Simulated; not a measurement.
# NdPd2In, r2SCAN with spin-orbit coupling: a self-consistent calculation at fixed positions

Program: an electronic-structure code (development build), plane waves with its own PAW datasets. The cell is a known structure type with other elements put in, at an estimated volume. It was generated, and needn't be a real material.

## Input

Lengths are in Å, energies in eV and positions fractional. Keys for the starting density, mixing and convergence are left out.

```yaml
crystal:
  lattice:
    - [0.0, 3.381658, 3.381658]
    - [3.381658, 0.0, 3.381658]
    - [3.381658, 3.381658, 0.0]
  atoms:
    - { symbol: Nd, position: [0.5, 0.5, 0.5], spin: 3, spin_axis: [0.6081, 0.65834, 0.44363] }
    - { symbol: Pd, position: [0.25, 0.25, 0.25], spin: 1, spin_axis: [0.6081, 0.65834, 0.44363] }
    - { symbol: Pd, position: [0.75, 0.75, 0.75], spin: 1, spin_axis: [0.6081, 0.65834, 0.44363] }
    - { symbol: In, position: [0.0, 0.0, 0.0] }
kpoints:
  mp_grid: { grid: [5, 5, 5], shift: [0.0, 0.0, 0.0] }
magnetization:
  noncollinear: true
  spin_orbit: true
scf:
  occupations: { method: fermi_dirac }
hamiltonian:
  pseudopotentials: { kind: paw_fr }
  xc: r2scan
basis:
  ecutwfc: 500
```

## Result

- Free energy: -26891.4574 eV per cell, -6722.8644 eV per atom (its zero depends on the PAW datasets)
- Energy extrapolated to zero smearing: -26891.4043 eV per cell
- Valence electrons: 63
- k-points at the start of the run: 63
- Spin: spinor wavefunctions
- Total spin moment of the cell: about (2.0, 2.2, 1.5) μB

Electrons near each atom are the smooth valence density's integral over a sphere (radii in Å: Nd 1.40, Pd 1.40, In 1.40). The spheres may overlap, only waves up to 11 Å⁻¹ are summed, and the values aren't ionic charges. The spin moments are the program's own, under a smooth weight round each atom that overlaps its neighbours', so an atom can show some of a neighbour's spin and they needn't add up to the total.

| Atom | Electrons | Spin moment (x, y, z), μB |
|---|---|---|
| Nd 1 | 11.65 | 1.77, 1.91, 1.29 |
| Pd 2 | 17.37 | 0.01, 0.01, 0.01 |
| Pd 3 | 17.37 | 0.01, 0.01, 0.01 |
| In 4 | 11.58 | 0.01, 0.01, 0.01 |

Long-wave Fourier components of the smooth valence density, as the integral over the cell of the density times exp(-iG·r), in electrons:

| h k l | d, Å | Re | Im |
|---|---|---|---|
| 0 0 1 | 3.905 | 0.59 | 0.00 |
| 0 1 0 | 3.905 | 0.59 | 0.00 |
| 1 0 0 | 3.905 | 0.59 | 0.00 |
| 1 1 1 | 3.905 | 0.59 | 0.00 |
| 0 1 1 | 3.382 | -9.66 | 0.00 |
| 1 0 1 | 3.382 | -9.66 | 0.00 |
| 1 1 0 | 3.382 | -9.66 | 0.00 |
| 1 2 1 | 2.391 | 29.4 | 0.00 |
| 1 -1 0 | 2.391 | 29.4 | 0.00 |
| 2 1 1 | 2.391 | 29.4 | 0.00 |
| 0 1 -1 | 2.391 | 29.4 | 0.00 |
| 1 0 -1 | 2.391 | 29.4 | 0.00 |
| 1 1 2 | 2.391 | 29.4 | 0.00 |
| 0 1 2 | 2.039 | 1.55 | 0.00 |

This state isn't known to be the ground state. An open f shell has many self-consistent states, and a run often ends in a higher one.
